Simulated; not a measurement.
# BaGe2N6, r2SCAN: a self-consistent calculation at fixed positions

Program: an electronic-structure code (development build), plane waves with its own PAW datasets. The cell is a known structure type with other elements put in, then strained and with its atoms displaced. It was generated, and needn't be a real material.

## Input

Lengths are in Å, energies in eV and positions fractional. Keys for the starting density, mixing and convergence are left out.

```yaml
crystal:
  lattice:
    - [2.468995, 4.260379, -0.029483]
    - [-2.493577, 4.274571, 0.026998]
    - [-0.061344, -0.001558, 5.363325]
  atoms:
    - { symbol: Ba, position: [0.003106, 0.986992, 0.997136] }
    - { symbol: Ge, position: [0.34061, 0.322015, 0.486012] }
    - { symbol: Ge, position: [0.662841, 0.665907, 0.493979] }
    - { symbol: "N", position: [0.379969, 0.625811, 0.30932] }
    - { symbol: "N", position: [0.002937, 0.387353, 0.321094] }
    - { symbol: "N", position: [0.620997, 0.002134, 0.309388] }
    - { symbol: "N", position: [0.992775, 0.633677, 0.687716] }
    - { symbol: "N", position: [0.604159, 0.384149, 0.686967] }
    - { symbol: "N", position: [0.391201, 0.993088, 0.684601] }
kpoints:
  mp_grid: { grid: [4, 4, 4], shift: [0.0, 0.5, 0.5] }
magnetization:
  spin_polarized: false
scf:
  occupations: { method: fermi_dirac, width: 0.0357 }
  lower_state_search: "off"
hamiltonian:
  pseudopotentials: { kind: paw }
  xc: r2scan
basis:
  ecutwfc: 500
```

## Result

- Free energy: -16864.6587 eV per cell, -1873.8510 eV per atom (its zero depends on the PAW datasets)
- Energy extrapolated to zero smearing: -16864.6411 eV per cell
- Valence electrons: 68
- k-points at the start of the run: 32
- Spin: not polarised

Electrons near each atom are the smooth valence density's integral over a sphere (radii in Å: Ba 1.40, Ge 1.40, N 1.02). The spheres may overlap, only waves up to 11 Å⁻¹ are summed, and the values aren't ionic charges.

| Atom | Electrons |
|---|---|
| Ba 1 | 7.44 |
| Ge 2 | 15.42 |
| Ge 3 | 15.40 |
| N 4 | 4.89 |
| N 5 | 4.92 |
| N 6 | 4.90 |
| N 7 | 4.73 |
| N 8 | 4.82 |
| N 9 | 4.82 |

Long-wave Fourier components of the smooth valence density, as its integral over the cell times exp(-iG·r), in electrons:

| h k l | d, Å | Re | Im |
|---|---|---|---|
| 0 0 1 | 5.362 | -27.5 | -1.43 |
| 0 1 0 | 4.300 | -8.55 | 0.77 |
| 1 0 0 | 4.279 | -10.5 | 0.06 |
| 1 1 0 | 4.267 | -9.41 | 0.66 |
| 0 1 1 | 3.387 | 14.3 | 1.35 |
| 1 0 -1 | 3.378 | 16.6 | -0.70 |
| 1 1 -1 | 3.340 | 15.4 | -0.25 |
| 1 1 1 | 3.338 | 15.8 | 1.35 |
| 0 1 -1 | 3.323 | 15.4 | -0.14 |
| 1 0 1 | 3.312 | 15.3 | 0.29 |
| 0 0 2 | 2.681 | 7.63 | 2.40 |
| 1 -1 0 | 2.481 | 11.7 | -1.06 |
| 1 2 0 | 2.474 | 11.7 | 1.56 |
| 2 1 0 | 2.462 | 11.2 | 0.15 |

This state isn't known to be the ground state.
